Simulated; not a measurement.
# Sn3Co3S12Cu6, PBE +U: a self-consistent calculation at fixed positions

Program: an electronic-structure code (development build), plane waves with its own PAW datasets. The cell is a slab in vacuum. It was generated, and needn't be a real material.

## Input

Lengths are in Å, energies in eV and positions fractional. Keys for the starting density, mixing and convergence are left out.

```yaml
crystal:
  lattice:
    - [6.69331, 0.0, 0.0]
    - [2.260154, -4.979712, 0.0]
    - [0.0, 0.0, 31.13478159]
  atoms:
    - { symbol: Sn, position: [0.283314, 0.293333, 0.40038692] }
    - { symbol: Sn, position: [0.748177, 0.122699, 0.55062496] }
    - { symbol: Sn, position: [0.106706, 0.980084, 0.70892305] }
    - { symbol: Co, position: [0.1285, 0.970329, 0.318577], spin: 3.0 }
    - { symbol: Co, position: [0.533834, 0.744773, 0.48046399], spin: 3.0 }
    - { symbol: Co, position: [0.903154, 0.545837, 0.6336351], spin: -3.0 }
    - { symbol: S, position: [0.965048, 0.280749, 0.38509925] }
    - { symbol: S, position: [0.404906, 0.09059, 0.54350061] }
    - { symbol: S, position: [0.777281, 0.842603, 0.6924261] }
    - { symbol: S, position: [0.607375, 0.938009, 0.41554234] }
    - { symbol: S, position: [0.043977, 0.68022, 0.56736105] }
    - { symbol: S, position: [0.431853, 0.506158, 0.72699343] }
    - { symbol: S, position: [0.818508, 0.84673, 0.30135086] }
    - { symbol: S, position: [0.215338, 0.589107, 0.45044755] }
    - { symbol: S, position: [0.620526, 0.384201, 0.61012522] }
    - { symbol: S, position: [0.420299, 0.528429, 0.33241716] }
    - { symbol: S, position: [0.814233, 0.312019, 0.48929311] }
    - { symbol: S, position: [0.253825, 0.144259, 0.65741491] }
    - { symbol: Cu, position: [0.530883, 0.255689, 0.27300657], spin: 1.0 }
    - { symbol: Cu, position: [0.913747, 0.058235, 0.43874243], spin: 1.0 }
    - { symbol: Cu, position: [0.337347, 0.841709, 0.59873895], spin: 1.0 }
    - { symbol: Cu, position: [0.73542, 0.618335, 0.3499223], spin: 1.0 }
    - { symbol: Cu, position: [0.132874, 0.425038, 0.52473818], spin: 1.0 }
    - { symbol: Cu, position: [0.536839, 0.276984, 0.67889755], spin: 1.0 }
kpoints:
  mp_grid: { grid: [3, 4, 1], shift: [0.5, 0.0, 0.0] }
magnetization:
  spin_polarized: true
scf:
  occupations: { method: methfessel_paxton, width: 0.0124 }
hamiltonian:
  pseudopotentials: { kind: paw }
  xc: pbe
  hubbard:
    sites:
      - { species: Co, l: d, u_eff: 1.59 }
      - { species: Cu, l: d, u_eff: 2.43 }
    projectors: all-electron-ortho-atomic
efield:
  axis: 3
  dipole_correction: true
basis:
  ecutwfc: 420
```

## Result

- Free energy: -84018.9688 eV per cell, -3500.7904 eV per atom (its zero depends on the PAW datasets)
- Energy extrapolated to zero smearing: -84018.9687 eV per cell
- Valence electrons: 279
- k-points at the start of the run: 7
- Spin: collinear

Electrons near each atom are the smooth valence density's integral over a sphere (radii in Å: Sn 1.40, Co 1.39, S 1.32, Cu 1.40). The spheres may overlap, only waves up to 11 Å⁻¹ are summed, and the values aren't ionic charges. The spin moments are the program's own, from other spheres that don't overlap.

| Atom | Electrons | Spin moment, μB |
|---|---|---|
| Sn 1 | 12.71 | 0.00 |
| Sn 2 | 12.56 | 0.00 |
| Sn 3 | 12.22 | -0.02 |
| Co 4 | 15.88 | 2.37 |
| Co 5 | 16.02 | 2.33 |
| Co 6 | 16.08 | -2.35 |
| S 7 | 5.67 | 0.04 |
| S 8 | 5.59 | 0.03 |
| S 9 | 5.24 | -0.05 |
| S 10 | 5.43 | 0.06 |
| S 11 | 5.90 | -0.02 |
| S 12 | 5.54 | 0.07 |
| S 13 | 5.28 | 0.11 |
| S 14 | 5.51 | 0.04 |
| S 15 | 5.47 | -0.03 |
| S 16 | 5.27 | 0.06 |
| S 17 | 5.68 | 0.02 |
| S 18 | 5.46 | -0.04 |
| Cu 19 | 18.22 | 0.03 |
| Cu 20 | 18.95 | 0.03 |
| Cu 21 | 18.43 | -0.02 |
| Cu 22 | 18.80 | 0.06 |
| Cu 23 | 19.38 | 0.01 |
| Cu 24 | 19.21 | 0.05 |

Long-wave Fourier components of the smooth valence density, as its integral over the cell times exp(-iG·r), in electrons:

| h k l | d, Å | Re | Im |
|---|---|---|---|
| 0 0 1 | 31.135 | -185 | -1.07 |
| 0 0 2 | 15.567 | 12.8 | -3.95 |
| 0 0 3 | 10.378 | 58.8 | 7.92 |
| 0 0 4 | 7.784 | -10.2 | -2.46 |
| 0 0 5 | 6.227 | -38.4 | -5.74 |
| 1 0 0 | 6.095 | -8.39 | 3.19 |
| 1 0 1 | 5.981 | 8.06 | -0.96 |
| 1 0 -1 | 5.981 | -17.0 | -1.84 |
| 1 0 2 | 5.675 | 8.10 | 7.02 |
| 1 0 -2 | 5.675 | 31.0 | -13.1 |
| 1 0 3 | 5.256 | -2.77 | -7.98 |
| 1 0 -3 | 5.256 | -13.8 | 21.7 |
| 0 0 6 | 5.189 | 18.3 | 5.15 |
| 1 1 0 | 4.999 | 9.90 | 1.40 |

This state isn't known to be the ground state.
